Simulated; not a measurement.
# O4I4TiGd4, r2SCAN: a self-consistent calculation at fixed positions

Program: an electronic-structure code (development build), plane waves with its own PAW datasets. The cell is a known structure type with other elements put in, then strained and with its atoms displaced. It was generated, and needn't be a real material.

## Input

Lengths are in Å, energies in eV and positions fractional. Keys for the starting density, mixing and convergence are left out.

```yaml
crystal:
  lattice:
    - [0.006907, 4.054961, 0.006146]
    - [8.507638, -2.012984, 0.00056]
    - [-3.689276, 2.007198, -9.241513]
  atoms:
    - { symbol: O, position: [0.36626, 0.057218, 0.397827] }
    - { symbol: O, position: [0.712936, 0.962788, 0.599681] }
    - { symbol: I, position: [0.618833, 0.236636, 0.992488] }
    - { symbol: I, position: [0.409012, 0.791938, 0.043267] }
    - { symbol: I, position: [0.084157, 0.618848, 0.381515] }
    - { symbol: I, position: [0.86827, 0.405463, 0.644111] }
    - { symbol: Ti, position: [0.004169, 0.005389, 0.016479] }
    - { symbol: Gd, position: [0.49595, 0.280929, 0.336794] }
    - { symbol: Gd, position: [0.526423, 0.703674, 0.672866] }
    - { symbol: O, position: [0.907047, 0.141024, 0.240204] }
    - { symbol: O, position: [0.094976, 0.901115, 0.778679] }
    - { symbol: Gd, position: [0.727913, 0.850656, 0.329402] }
    - { symbol: Gd, position: [0.182261, 0.112406, 0.660138] }
kpoints:
  mp_grid: { grid: [5, 3, 2], shift: [0.0, 0.0, 0.0] }
magnetization:
  spin_polarized: false
scf:
  occupations: { method: fermi_dirac }
  lower_state_search: standard
hamiltonian:
  pseudopotentials: { kind: paw }
  xc: r2scan
basis:
  ecutwfc: 500
```

## Result

- Free energy: -72263.4238 eV per cell, -5558.7249 eV per atom (its zero depends on the PAW datasets)
- Energy extrapolated to zero smearing: -72263.1447 eV per cell
- Valence electrons: 176
- k-points at the start of the run: 16
- Spin: not polarised

Electrons near each atom are the smooth valence density's integral over a sphere (radii in Å: O 0.95, I 1.40, Ti 1.40, Gd 1.40). The spheres may overlap, only waves up to 11 Å⁻¹ are summed, and the values aren't ionic charges.

| Atom | Electrons |
|---|---|
| O 1 | 5.66 |
| O 2 | 5.68 |
| I 3 | 15.17 |
| I 4 | 15.21 |
| I 5 | 15.26 |
| I 6 | 15.22 |
| Ti 7 | 10.75 |
| Gd 8 | 15.98 |
| Gd 9 | 15.79 |
| O 10 | 5.67 |
| O 11 | 5.59 |
| Gd 12 | 15.83 |
| Gd 13 | 15.90 |

Long-wave Fourier components of the smooth valence density, as its integral over the cell times exp(-iG·r), in electrons:

| h k l | d, Å | Re | Im |
|---|---|---|---|
| 0 0 1 | 9.243 | -20.6 | -3.15 |
| 0 1 0 | 7.902 | 25.9 | 1.29 |
| 0 1 -1 | 7.548 | 15.1 | 0.40 |
| 0 1 1 | 5.138 | 15.7 | -4.79 |
| 0 1 -2 | 4.851 | 6.88 | 0.93 |
| 0 0 2 | 4.622 | -3.03 | -5.94 |
| 0 2 -1 | 4.248 | -15.7 | -4.97 |
| 0 2 0 | 3.951 | -23.6 | -1.17 |
| 1 0 0 | 3.921 | -9.59 | 8.32 |
| 1 -1 1 | 3.912 | -7.03 | 8.87 |
| 0 2 -2 | 3.774 | 2.69 | 7.06 |
| 1 -1 0 | 3.772 | -4.00 | -2.37 |
| 1 0 1 | 3.771 | -2.37 | 6.37 |
| 0 1 2 | 3.467 | 2.93 | -4.81 |

This state isn't known to be the ground state.
